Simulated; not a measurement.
# In3O4SF2P, r2SCAN: a self-consistent calculation at fixed positions

Program: an electronic-structure code (development build), plane waves with its own PAW datasets. The cell is a crystal's, with a point defect. It was generated, and needn't be a real material.

## Input

Lengths are in Å, energies in eV and positions fractional. Keys for the starting density, mixing and convergence are left out.

```yaml
crystal:
  lattice:
    - [6.040785, 3.436813, 1.571204]
    - [-6.074442, 3.449717, 1.670695]
    - [-0.005653, -6.856092, 1.55421]
  atoms:
    - { symbol: In, position: [0.622966, 0.625636, 0.267525] }
    - { symbol: In, position: [0.27791, 0.636476, 0.634348] }
    - { symbol: In, position: [0.627448, 0.276765, 0.641994] }
    - { symbol: O, position: [0.183643, 0.179311, 0.977714] }
    - { symbol: O, position: [0.982797, 0.181239, 0.186291] }
    - { symbol: O, position: [0.188521, 0.987833, 0.187375] }
    - { symbol: S, position: [0.354371, 0.481907, 0.816154] }
    - { symbol: F, position: [0.815528, 0.350033, 0.471859] }
    - { symbol: F, position: [0.487599, 0.823727, 0.358265] }
    - { symbol: O, position: [0.648679, 0.646581, 0.635237] }
    - { symbol: P, position: [0.987007, 0.983642, 0.982013] }
kpoints:
  mp_grid: { grid: [4, 4, 4], shift: [0.0, 0.0, 0.5] }
magnetization:
  spin_polarized: false
scf:
  occupations: { method: fermi_dirac, width: 0.0275 }
  lower_state_search: "off"
hamiltonian:
  pseudopotentials: { kind: paw }
  xc: r2scan
basis:
  ecutwfc: 500
```

## Result

- Free energy: -22393.4987 eV per cell, -2035.7726 eV per atom (its zero depends on the PAW datasets)
- Energy extrapolated to zero smearing: -22393.4972 eV per cell
- Valence electrons: 88
- k-points at the start of the run: 32
- Spin: not polarised

Electrons near each atom are the smooth valence density's integral over a sphere (radii in Å: In 1.40, O 0.95, S 1.32, F 0.96, P 1.39). The spheres may overlap, only waves up to 11 Å⁻¹ are summed, and the values aren't ionic charges.

| Atom | Electrons |
|---|---|
| In 1 | 11.37 |
| In 2 | 11.53 |
| In 3 | 11.14 |
| O 4 | 5.94 |
| O 5 | 5.87 |
| O 6 | 5.93 |
| S 7 | 5.64 |
| F 8 | 6.69 |
| F 9 | 6.72 |
| O 10 | 5.77 |
| P 11 | 9.36 |

Long-wave Fourier components of the smooth valence density, as its integral over the cell times exp(-iG·r), in electrons:

| h k l | d, Å | Re | Im |
|---|---|---|---|
| 1 -1 0 | 6.057 | 9.51 | 7.43 |
| 0 1 -1 | 5.978 | 11.0 | 6.83 |
| 1 0 -1 | 5.968 | 11.6 | -8.86 |
| 0 1 0 | 4.393 | -10.1 | -0.22 |
| 1 0 0 | 4.345 | -12.4 | 1.27 |
| 0 0 1 | 4.326 | -13.0 | -2.01 |
| 1 -1 -1 | 3.544 | 17.0 | 7.78 |
| 1 1 -1 | 3.532 | 18.6 | -6.80 |
| 1 -1 1 | 3.497 | 21.2 | -10.0 |
| 1 -2 1 | 3.484 | -8.59 | 21.8 |
| 2 -1 -1 | 3.478 | -4.68 | -19.8 |
| 1 1 -2 | 3.433 | -10.5 | 20.3 |
| 1 -2 0 | 3.083 | 12.8 | -10.9 |
| 0 2 -1 | 3.069 | 8.99 | -1.42 |

This state isn't known to be the ground state.
